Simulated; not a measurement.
# Sb2Mn2Eu, a composed functional +U: a self-consistent calculation at fixed positions

Program: an electronic-structure code (development build), plane waves with its own PAW datasets. The cell is strained, with displaced atoms. It was generated, and needn't be a real material.

## Input

Lengths are in Å, energies in eV and positions fractional. Keys for the starting density, mixing and convergence are left out.

```yaml
crystal:
  lattice:
    - [4.620519, 0.105554, -0.050902]
    - [-2.218847, 3.808436, -0.018655]
    - [-0.085319, -0.085365, 7.766875]
  atoms:
    - { symbol: Sb, position: [0.355752, 0.669773, 0.255334] }
    - { symbol: Sb, position: [0.671984, 0.360989, 0.734991] }
    - { symbol: Mn, position: [0.34116, 0.646534, 0.617297] }
    - { symbol: Mn, position: [0.652652, 0.307898, 0.380492] }
    - { symbol: Eu, position: [0.970625, 0.98348, 0.99074] }
kpoints:
  mp_grid: { grid: [5, 5, 3], shift: [0.5, 0.0, 0.0] }
magnetization:
  spin_polarized: false
scf:
  occupations: { method: fermi_dirac }
hamiltonian:
  pseudopotentials: { kind: paw }
  xc: { exchange: r2scan, correlation: pbe }
  hubbard:
    projectors: all-electron-ortho-atomic
    sites:
      - { species: Eu, l: f, u_eff: 2.68 }
      - { species: Mn, l: d, u_eff: 6.15 }
basis:
  ecutwfc: 500
```

## Result

- Free energy: -29567.4308 eV per cell, -5913.4862 eV per atom (its zero depends on the PAW datasets)
- Energy extrapolated to zero smearing: -29567.3685 eV per cell
- Valence electrons: 77
- k-points at the start of the run: 38
- Spin: not polarised

Electrons near each atom are the smooth valence density's integral over a sphere (radii in Å: Sb 1.40, Mn 1.40, Eu 1.40). The spheres may overlap, only waves up to 11 Å⁻¹ are summed, and the values aren't ionic charges.

| Atom | Electrons |
|---|---|
| Sb 1 | 13.25 |
| Sb 2 | 13.30 |
| Mn 3 | 14.11 |
| Mn 4 | 14.10 |
| Eu 5 | 14.51 |

Eigenvalues of the Hubbard occupation matrices (for one spin):

- Mn 3 3d: 0.03 0.04 0.90 0.96 0.97
- Mn 4 3d: 0.03 0.04 0.90 0.95 0.97
- Eu 5 4f: 0.00 0.01 0.01 0.13 1.00 1.00 1.00

Long-wave Fourier components of the smooth valence density, as its integral over the cell times exp(-iG·r), in electrons:

| h k l | d, Å | Re | Im |
|---|---|---|---|
| 0 0 1 | 7.764 | -7.32 | 0.69 |
| 1 0 0 | 4.044 | -13.8 | 3.02 |
| 1 -1 0 | 3.883 | -7.46 | 2.16 |
| 0 0 2 | 3.882 | -7.84 | 0.08 |
| 0 1 0 | 3.857 | -12.0 | 0.80 |
| 1 0 -1 | 3.632 | 25.2 | -0.72 |
| 1 0 1 | 3.543 | 16.4 | 4.09 |
| 0 1 -1 | 3.485 | 16.3 | 5.35 |
| 1 -1 -1 | 3.482 | 13.7 | -2.10 |
| 1 -1 1 | 3.463 | 23.4 | 2.94 |
| 0 1 1 | 3.425 | 22.1 | -0.21 |
| 1 0 -2 | 2.843 | 32.1 | -0.43 |
| 0 1 -2 | 2.766 | 1.73 | -4.13 |
| 1 0 2 | 2.760 | 1.78 | 1.76 |

This state isn't known to be the ground state.
